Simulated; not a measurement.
# U2O2Se2, r2SCAN: a self-consistent calculation at fixed positions

Program: an electronic-structure code (development build), plane waves with its own PAW datasets. The cell is a known structure type with other elements put in, at an estimated volume. It was generated, and needn't be a real material.

## Input

Lengths are in Å, energies in eV and positions fractional. Keys for the starting density, mixing and convergence are left out.

```yaml
crystal:
  lattice:
    - [3.980251, 0.0, 0.0]
    - [0.0, 3.980251, 0.0]
    - [0.0, 0.0, 6.933073]
  atoms:
    - { symbol: U, position: [0.0, 0.5, 0.2] }
    - { symbol: U, position: [0.5, 0.0, 0.8] }
    - { symbol: O, position: [0.0, 0.0, 0.0] }
    - { symbol: O, position: [0.5, 0.5, 0.0] }
    - { symbol: Se, position: [0.0, 0.5, 0.638] }
    - { symbol: Se, position: [0.5, 0.0, 0.362] }
kpoints:
  mp_grid: { grid: [5, 5, 3], shift: [0.5, 0.5, 0.5] }
magnetization:
  spin_polarized: false
scf:
  occupations: { method: fermi_dirac }
hamiltonian:
  pseudopotentials: { kind: paw }
  xc: r2scan
basis:
  ecutwfc: 500
```

## Result

- Free energy: -40300.3082 eV per cell, -6716.7180 eV per atom (its zero depends on the PAW datasets)
- Energy extrapolated to zero smearing: -40300.0267 eV per cell
- Valence electrons: 72
- k-points at the start of the run: 38 (the crystal's symmetry wasn't imposed)
- Spin: not polarised

Electrons near each atom are the smooth valence density's integral over a sphere (radii in Å: U 1.40, O 0.95, Se 1.40). The spheres may overlap, only waves up to 11 Å⁻¹ are summed, and the values aren't ionic charges.

| Atom | Electrons |
|---|---|
| U 1 | 10.74 |
| U 2 | 10.74 |
| O 3 | 5.71 |
| O 4 | 5.71 |
| Se 5 | 15.16 |
| Se 6 | 15.16 |

Long-wave Fourier components of the smooth valence density, as the integral over the cell of the density times exp(-iG·r), in electrons:

| h k l | d, Å | Re | Im |
|---|---|---|---|
| 0 0 1 | 6.933 | -0.69 | 0.00 |
| 0 0 2 | 3.466 | -5.08 | 0.00 |
| 0 1 1 | 3.452 | 0.00 | -5.48 |
| 0 1 -1 | 3.452 | 0.00 | 5.48 |
| 1 0 1 | 3.452 | 0.00 | 5.48 |
| 1 0 -1 | 3.452 | 0.00 | -5.48 |
| 1 1 0 | 2.814 | -22.0 | 0.00 |
| 1 -1 0 | 2.814 | -22.0 | 0.00 |
| 0 1 2 | 2.614 | 0.01 | 24.5 |
| 0 1 -2 | 2.614 | 0.01 | -24.5 |
| 1 0 2 | 2.614 | 0.01 | -24.5 |
| 1 0 -2 | 2.614 | 0.01 | 24.5 |
| 1 1 1 | 2.608 | 18.4 | 0.00 |
| 1 1 -1 | 2.608 | 18.4 | 0.00 |

This state isn't known to be the ground state.
